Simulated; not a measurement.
# P2Rb2H4O8, r2SCAN: a self-consistent calculation at fixed positions

Program: an electronic-structure code (development build), plane waves with its own PAW datasets. The cell is strained, with displaced atoms. It was generated, and needn't be a real material.

## Input

Lengths are in Å, energies in eV and positions fractional. Keys for the starting density, mixing and convergence are left out.

```yaml
crystal:
  lattice:
    - [6.344218, 0.002821, 4.629434]
    - [-0.00098, 6.350656, 0.005168]
    - [-1.650368, 0.004045, 4.660144]
  atoms:
    - { symbol: P, position: [0.238108, 0.760169, 0.283186] }
    - { symbol: P, position: [0.762104, 0.267561, 0.675377] }
    - { symbol: Rb, position: [0.264335, 0.242153, 0.794064] }
    - { symbol: Rb, position: [0.735581, 0.756486, 0.230749] }
    - { symbol: H, position: [0.4137, 0.742735, 0.791924] }
    - { symbol: H, position: [0.581129, 0.247258, 0.19441] }
    - { symbol: O, position: [0.402255, 0.739505, 0.008153] }
    - { symbol: O, position: [0.591452, 0.253188, 0.010589] }
    - { symbol: O, position: [0.338259, 0.753657, 0.504394] }
    - { symbol: O, position: [0.657806, 0.241163, 0.483706] }
    - { symbol: H, position: [0.008669, 0.504316, 0.507573] }
    - { symbol: H, position: [0.00306, 0.001804, 0.508839] }
    - { symbol: O, position: [0.129944, 0.536604, 0.306096] }
    - { symbol: O, position: [0.877778, 0.069971, 0.683162] }
    - { symbol: O, position: [0.860574, 0.453681, 0.732334] }
    - { symbol: O, position: [0.127682, 0.93375, 0.279939] }
kpoints:
  mp_grid: { grid: [3, 3, 4], shift: [0.5, 0.5, 0.0] }
magnetization:
  spin_polarized: false
scf:
  occupations: { method: fermi_dirac }
  lower_state_search: "off"
hamiltonian:
  pseudopotentials: { kind: paw }
  xc: r2scan
basis:
  ecutwfc: 500
```

## Result

- Free energy: -12694.1013 eV per cell, -793.3813 eV per atom (its zero depends on the PAW datasets)
- Energy extrapolated to zero smearing: -12694.1013 eV per cell
- Valence electrons: 80
- k-points at the start of the run: 19
- Spin: not polarised

Electrons near each atom are the smooth valence density's integral over a sphere (radii in Å: P 1.39, Rb 1.40, H 0.66, O 0.95). The spheres may overlap, only waves up to 11 Å⁻¹ are summed, and the values aren't ionic charges.

| Atom | Electrons |
|---|---|
| P 1 | 9.89 |
| P 2 | 9.54 |
| Rb 3 | 7.44 |
| Rb 4 | 7.43 |
| H 5 | 0.84 |
| H 6 | 1.27 |
| O 7 | 5.99 |
| O 8 | 5.99 |
| O 9 | 5.92 |
| O 10 | 6.00 |
| H 11 | 0.71 |
| H 12 | 0.71 |
| O 13 | 5.88 |
| O 14 | 5.96 |
| O 15 | 5.97 |
| O 16 | 6.09 |

Long-wave Fourier components of the smooth valence density, as the integral over the cell of the density times exp(-iG·r), in electrons:

| h k l | d, Å | Re | Im |
|---|---|---|---|
| 1 0 0 | 7.526 | -0.62 | -0.27 |
| 0 1 0 | 6.351 | -0.27 | -0.49 |
| 1 1 0 | 4.854 | 14.9 | -0.48 |
| 1 -1 0 | 4.853 | -14.7 | -0.51 |
| 0 0 1 | 4.737 | -6.06 | -1.53 |
| 1 0 1 | 4.654 | -16.4 | -0.77 |
| 0 1 1 | 3.800 | 18.2 | -1.13 |
| 0 1 -1 | 3.795 | -20.5 | 0.64 |
| 2 0 0 | 3.763 | -14.8 | -0.10 |
| 1 1 1 | 3.757 | -0.72 | -1.51 |
| 1 -1 1 | 3.751 | 3.98 | -1.55 |
| 1 0 -1 | 3.575 | -1.58 | -1.77 |
| 2 0 1 | 3.469 | -16.0 | 0.28 |
| 2 1 0 | 3.238 | -9.40 | -0.89 |

This state isn't known to be the ground state.
